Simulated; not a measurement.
# AgZr3, PBE: a self-consistent calculation at fixed positions

Program: an electronic-structure code (development build), plane waves with its own PAW datasets. The cell is strained, with displaced atoms. It was generated, and needn't be a real material.

## Input

Lengths are in Å, energies in eV and positions fractional. Keys for the starting density, mixing and convergence are left out.

```yaml
crystal:
  lattice:
    - [4.554037, -0.008097, -0.004324]
    - [-0.008097, 4.548433, 0.00783]
    - [-0.003775, 0.006835, 3.948267]
  atoms:
    - { symbol: Ag, position: [0.008429, 0.009812, 0.017743] }
    - { symbol: Zr, position: [0.512955, 0.467879, 0.00938] }
    - { symbol: Zr, position: [0.004264, 0.503829, 0.491092] }
    - { symbol: Zr, position: [0.483287, 0.987999, 0.489348] }
kpoints:
  mp_grid: { grid: [4, 4, 5], shift: [0.5, 0.0, 0.5] }
magnetization:
  spin_polarized: false
scf:
  occupations: { method: gaussian, width: 0.1007 }
  lower_state_search: "off"
hamiltonian:
  pseudopotentials: { kind: paw }
  xc: pbe
basis:
  ecutwfc: 420
```

## Result

- Free energy: -20141.7231 eV per cell, -5035.4308 eV per atom (its zero depends on the PAW datasets)
- Energy extrapolated to zero smearing: -20141.7081 eV per cell
- Valence electrons: 55
- k-points at the start of the run: 40
- Spin: not polarised

Electrons near each atom are the smooth valence density's integral over a sphere (radii in Å: Ag 1.40, Zr 1.40). The spheres may overlap, only waves up to 11 Å⁻¹ are summed, and the values aren't ionic charges.

| Atom | Electrons |
|---|---|
| Ag 1 | 18.27 |
| Zr 2 | 10.23 |
| Zr 3 | 10.13 |
| Zr 4 | 10.14 |

Long-wave Fourier components of the smooth valence density, as its integral over the cell times exp(-iG·r), in electrons:

| h k l | d, Å | Re | Im |
|---|---|---|---|
| 1 0 0 | 4.554 | 7.16 | -1.27 |
| 0 1 0 | 4.548 | 7.24 | -1.86 |
| 0 0 1 | 3.948 | 7.04 | -3.09 |
| 1 -1 0 | 3.224 | 6.63 | -1.84 |
| 1 1 0 | 3.212 | 6.86 | -1.56 |
| 0 1 1 | 2.987 | 6.66 | -3.64 |
| 1 0 -1 | 2.986 | 6.73 | 1.57 |
| 1 0 1 | 2.980 | 6.53 | -0.42 |
| 0 1 -1 | 2.977 | 6.89 | -1.38 |
| 1 -1 -1 | 2.502 | 24.5 | -0.18 |
| 1 1 1 | 2.493 | 24.1 | -0.97 |
| 1 -1 1 | 2.493 | 24.2 | -1.97 |
| 1 1 -1 | 2.490 | 24.4 | 0.83 |
| 2 0 0 | 2.277 | 21.6 | -1.05 |

This state isn't known to be the ground state.
